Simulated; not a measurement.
# Nd2O2Cl2, a composed functional: a self-consistent calculation at fixed positions

Program: an electronic-structure code (development build), plane waves with its own PAW datasets. The cell matches entry 9009173 of the Crystallography Open Database, at 1.022 times its volume per atom.

## Input

Lengths are in Å, energies in eV and positions fractional. Keys for the starting density, mixing and convergence are left out.

```yaml
crystal:
  lattice:
    - [4.04674586, 0.0, 0.0]
    - [0.0, 4.04674586, 0.0]
    - [0.0, 0.0, 6.83052026]
  atoms:
    - { symbol: Nd, position: [0.0, 0.5, 0.18], spin: 3.0 }
    - { symbol: Nd, position: [0.5, 0.0, 0.82], spin: -3.0 }
    - { symbol: O, position: [0.0, 0.0, 0.0] }
    - { symbol: O, position: [0.5, 0.5, 0.0] }
    - { symbol: Cl, position: [0.0, 0.5, 0.64] }
    - { symbol: Cl, position: [0.5, 0.0, 0.36] }
kpoints:
  mp_grid: { grid: [5, 5, 3], shift: [0, 0, 0] }
magnetization:
  spin_polarized: true
scf:
  occupations: { method: gaussian, width: 0.0284 }
hamiltonian:
  pseudopotentials: { kind: paw }
  xc:
    exchange: pbe
    correlation: pbe
    exx: { coeff: 0.233, omega: 0.149 }
basis:
  ecutwfc: 420
```

## Result

- Free energy: -17976.1708 eV per cell, -2996.0285 eV per atom (its zero depends on the PAW datasets)
- Energy extrapolated to zero smearing: -17976.1708 eV per cell
- Valence electrons: 54
- k-points at the start of the run: 12
- Spin: collinear
- Total spin moment of the cell: about 0.0 μB

Electrons near each atom are the smooth valence density's integral over a sphere (radii in Å: Nd 1.40, O 0.95, Cl 1.28). The spheres may overlap, only waves up to 11 Å⁻¹ are summed, and the values aren't ionic charges. The spin moments are the program's own, from other spheres that don't overlap.

| Atom | Electrons | Spin moment, μB |
|---|---|---|
| Nd 1 | 11.42 | 2.90 |
| Nd 2 | 11.42 | -2.90 |
| O 3 | 5.74 | 0.00 |
| O 4 | 5.74 | 0.00 |
| Cl 5 | 6.28 | 0.00 |
| Cl 6 | 6.28 | 0.00 |

Long-wave Fourier components of the smooth valence density, as its integral over the cell times exp(-iG·r), in electrons:

| h k l | d, Å | Re | Im |
|---|---|---|---|
| 0 0 1 | 6.830 | 13.7 | 0.00 |
| 0 1 1 | 3.482 | 0.00 | 7.31 |
| 0 1 -1 | 3.482 | 0.00 | -7.31 |
| 1 0 1 | 3.482 | 0.00 | -7.31 |
| 1 0 -1 | 3.482 | 0.00 | 7.31 |
| 0 0 2 | 3.415 | -1.18 | 0.00 |
| 1 1 0 | 2.861 | -9.98 | 0.00 |
| 1 -1 0 | 2.861 | -9.98 | 0.00 |
| 1 1 1 | 2.639 | 7.41 | -0.01 |
| 1 1 -1 | 2.639 | 7.41 | 0.00 |
| 1 -1 1 | 2.639 | 7.41 | 0.01 |
| 1 -1 -1 | 2.639 | 7.41 | 0.00 |
| 0 1 2 | 2.610 | 0.00 | 13.8 |
| 0 1 -2 | 2.610 | 0.00 | -13.8 |

This state isn't known to be the ground state. An open f shell has many self-consistent states, and a run often ends in a higher one.
